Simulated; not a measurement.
# GeVO3, PBE0: a self-consistent calculation at fixed positions

Program: an electronic-structure code (development build), plane waves with its own PAW datasets. The cell is a known structure type with other elements put in, then strained and with its atoms displaced. It was generated, and needn't be a real material.

## Input

Lengths are in Å, energies in eV and positions fractional. Keys for the starting density, mixing and convergence are left out.

```yaml
crystal:
  lattice:
    - [3.470112, 0.016972, 0.006956]
    - [0.016972, 3.49764, 0.043343]
    - [0.008505, 0.052992, 4.274499]
  atoms:
    - { symbol: Ge, position: [0.008678, 0.029542, 0.000302] }
    - { symbol: V, position: [0.556732, 0.486536, 0.554419], spin: 2.0 }
    - { symbol: O, position: [0.509076, 0.53299, 0.163643] }
    - { symbol: O, position: [0.525652, 0.994048, 0.687712] }
    - { symbol: O, position: [0.003847, 0.533266, 0.691376] }
kpoints:
  mp_grid: { grid: [3, 3, 3], shift: [0, 0, 0] }
magnetization:
  spin_polarized: true
scf:
  occupations: { method: cold, width: 0.0122 }
hamiltonian:
  pseudopotentials: { kind: paw }
  xc: pbe0
basis:
  ecutwfc: 420
```

## Result

The hybrid ran on the mesh above. Its free energy and density were then corrected to a 5×5×4 mesh, by adding the change that a PBE run showed between the two meshes.

- Free energy: -8909.4748 eV per cell, -1781.8950 eV per atom (its zero depends on the PAW datasets)
- Valence electrons: 45
- k-points at the start of the run: 14
- Spin: collinear
- Total spin moment of the cell: about 1.0 μB

Electrons near each atom are the smooth valence density's integral over a sphere (radii in Å: Ge 1.40, V 1.40, O 0.95). The spheres may overlap, only waves up to 11 Å⁻¹ are summed, and the values aren't ionic charges. The spin moments are the program's own, from other spheres that don't overlap.

| Atom | Electrons | Spin moment, μB |
|---|---|---|
| Ge 1 | 12.71 | 0.01 |
| V 2 | 14.63 | 0.69 |
| O 3 | 5.79 | -0.05 |
| O 4 | 5.89 | 0.01 |
| O 5 | 5.94 | 0.01 |

Long-wave Fourier components of the smooth valence density, as its integral over the cell times exp(-iG·r), in electrons:

| h k l | d, Å | Re | Im |
|---|---|---|---|
| 0 0 1 | 4.274 | 0.56 | 8.48 |
| 0 1 0 | 3.497 | -3.46 | -0.47 |
| 1 0 0 | 3.470 | -2.90 | 3.51 |
| 0 1 1 | 2.740 | 13.9 | -0.04 |
| 1 0 1 | 2.699 | 12.4 | -1.88 |
| 1 0 -1 | 2.689 | 14.8 | -4.28 |
| 0 1 -1 | 2.674 | 13.7 | -1.94 |
| 1 1 0 | 2.475 | 11.1 | -3.57 |
| 1 -1 0 | 2.451 | 10.9 | -1.25 |
| 1 1 1 | 2.161 | 4.73 | -8.28 |
| 1 -1 -1 | 2.140 | 5.27 | 10.9 |
| 0 0 2 | 2.137 | 5.99 | -11.6 |
| 1 1 -1 | 2.123 | 7.27 | 5.78 |
| 1 -1 1 | 2.113 | 7.77 | -3.43 |

This state isn't known to be the ground state. A hybrid can settle in a wrong state on a partly filled d or f shell, so these values are doubtful.
